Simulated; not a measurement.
# Pb2Ru2As2O2, r2SCAN: a self-consistent calculation at fixed positions

Program: an electronic-structure code (development build), plane waves with its own PAW datasets. The cell is a known structure type with other elements put in, at an estimated volume. It was generated, and needn't be a real material.

## Input

Lengths are in Å, energies in eV and positions fractional. Keys for the starting density, mixing and convergence are left out.

```yaml
crystal:
  lattice:
    - [4.072153, 0.0, 0.0]
    - [0.0, 4.059573, 0.0]
    - [0.0, 0.0, 8.108014]
  atoms:
    - { symbol: Pb, position: [0.25, 0.25, 0.13183] }
    - { symbol: Pb, position: [0.75, 0.75, 0.86817] }
    - { symbol: Ru, position: [0.75, 0.25, 0.5007] }
    - { symbol: Ru, position: [0.25, 0.75, 0.4993] }
    - { symbol: As, position: [0.25, 0.25, 0.6682] }
    - { symbol: As, position: [0.75, 0.75, 0.3318] }
    - { symbol: O, position: [0.75, 0.25, 0.991] }
    - { symbol: O, position: [0.25, 0.75, 0.009] }
kpoints:
  mp_grid: { grid: [5, 5, 3], shift: [0.0, 0.0, 0.0] }
magnetization:
  spin_polarized: false
scf:
  occupations: { method: fermi_dirac }
  lower_state_search: "off"
hamiltonian:
  pseudopotentials: { kind: paw }
  xc: r2scan
total_charge: 1
basis:
  ecutwfc: 500
```

## Result

- Free energy: -46501.2172 eV per cell, -5812.6521 eV per atom (its zero depends on the PAW datasets)
- Energy extrapolated to zero smearing: -46501.1218 eV per cell
- Valence electrons: 101
- k-points at the start of the run: 18
- Spin: not polarised

Electrons near each atom are the smooth valence density's integral over a sphere (radii in Å: Pb 1.40, Ru 1.40, As 1.40, O 0.95). The spheres may overlap, only waves up to 11 Å⁻¹ are summed, and the values aren't ionic charges.

| Atom | Electrons |
|---|---|
| Pb 1 | 11.91 |
| Pb 2 | 11.91 |
| Ru 3 | 15.23 |
| Ru 4 | 15.23 |
| As 5 | 14.32 |
| As 6 | 14.32 |
| O 7 | 5.63 |
| O 8 | 5.63 |

Long-wave Fourier components of the smooth valence density, as its integral over the cell times exp(-iG·r), in electrons:

| h k l | d, Å | Re | Im |
|---|---|---|---|
| 0 0 1 | 8.108 | -14.8 | 0.00 |
| 0 0 2 | 4.054 | 20.2 | 0.00 |
| 1 0 1 | 3.639 | 5.76 | 0.00 |
| 1 0 -1 | 3.639 | -5.76 | 0.00 |
| 0 1 1 | 3.630 | 7.09 | 0.00 |
| 0 1 -1 | 3.630 | -7.09 | 0.00 |
| 1 1 0 | 2.875 | -6.50 | 0.00 |
| 1 -1 0 | 2.875 | 6.50 | 0.00 |
| 1 0 2 | 2.873 | -31.8 | 0.00 |
| 1 0 -2 | 2.873 | 31.8 | 0.00 |
| 0 1 2 | 2.869 | -30.1 | 0.00 |
| 0 1 -2 | 2.869 | 30.1 | 0.00 |
| 1 1 1 | 2.710 | -8.88 | 0.00 |
| 1 1 -1 | 2.710 | -8.88 | 0.00 |

This state isn't known to be the ground state.
